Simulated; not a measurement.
# C2PNOH4, Hartree-Fock: a self-consistent calculation at fixed positions

Program: an electronic-structure code (development build), plane waves with its own PAW datasets. The system is an isolated atom, molecule or cluster in a periodic box.

## Input

Lengths are in Å, energies in eV and positions fractional. Keys for the starting density, mixing and convergence are left out.

```yaml
crystal:
  lattice:
    - [12.093838, 0.0, 0.0]
    - [0.0, 11.880289, 0.0]
    - [0.0, 0.0, 13.160591]
  atoms:
    - { symbol: C, position: [0.559920275, 0.509185069, 0.520853453] }
    - { symbol: C, position: [0.490139066, 0.453721301, 0.465328676] }
    - { symbol: P, position: [0.441995403, 0.514253399, 0.34582157] }
    - { symbol: "N", position: [0.591228717, 0.463375974, 0.622204983] }
    - { symbol: O, position: [0.372948285, 0.620347958, 0.342718333] }
    - { symbol: H, position: [0.591067537, 0.590617294, 0.492843567] }
    - { symbol: H, position: [0.456130656, 0.379652042, 0.494414386] }
    - { symbol: H, position: [0.627051715, 0.525978506, 0.657096625] }
    - { symbol: H, position: [0.523018318, 0.436488136, 0.657281667] }
kpoints:
  mp_grid: { grid: [1, 1, 1], shift: [0, 0, 0] }
magnetization:
  spin_polarized: false
scf:
  occupations: { method: fixed }
hamiltonian:
  pseudopotentials: { kind: paw }
  xc: hf
basis:
  ecutwfc: 420
```

## Result

- Free energy: -2230.2324 eV per cell, -247.8036 eV per atom (its zero depends on the PAW datasets)
- Valence electrons: 28
- k-points at the start of the run: 1
- Spin: not polarised

Electrons near each atom are the smooth valence density's integral over a sphere (radii in Å: C 1.06, P 1.39, N 1.02, O 0.95, H 0.66). The spheres may overlap, only waves up to 11 Å⁻¹ are summed, and the values aren't ionic charges.

| Atom | Electrons |
|---|---|
| C 1 | 4.64 |
| C 2 | 4.73 |
| P 3 | 5.81 |
| N 4 | 5.52 |
| O 5 | 5.82 |
| H 6 | 0.87 |
| H 7 | 0.93 |
| H 8 | 1.06 |
| H 9 | 1.00 |

Long-wave Fourier components of the smooth valence density, as its integral over the cell times exp(-iG·r), in electrons:

| h k l | d, Å | Re | Im |
|---|---|---|---|
| 0 0 1 | 13.161 | -20.0 | -4.42 |
| 1 0 0 | 12.094 | -23.3 | -1.11 |
| 0 1 0 | 11.880 | -24.5 | 2.20 |
| 1 0 1 | 8.905 | 9.41 | 2.73 |
| 1 0 -1 | 8.905 | 24.6 | -3.70 |
| 0 1 1 | 8.819 | 22.2 | 2.29 |
| 0 1 -1 | 8.819 | 13.2 | -3.42 |
| 1 1 0 | 8.475 | 23.9 | -1.02 |
| 1 -1 0 | 8.475 | 17.3 | 0.89 |
| 1 1 1 | 7.125 | -13.7 | -3.28 |
| 1 1 -1 | 7.125 | -19.9 | 5.25 |
| 1 -1 1 | 7.125 | -4.03 | 1.15 |
| 1 -1 -1 | 7.125 | -23.0 | 1.13 |
| 0 0 2 | 6.580 | 4.18 | 3.33 |

This state isn't known to be the ground state.
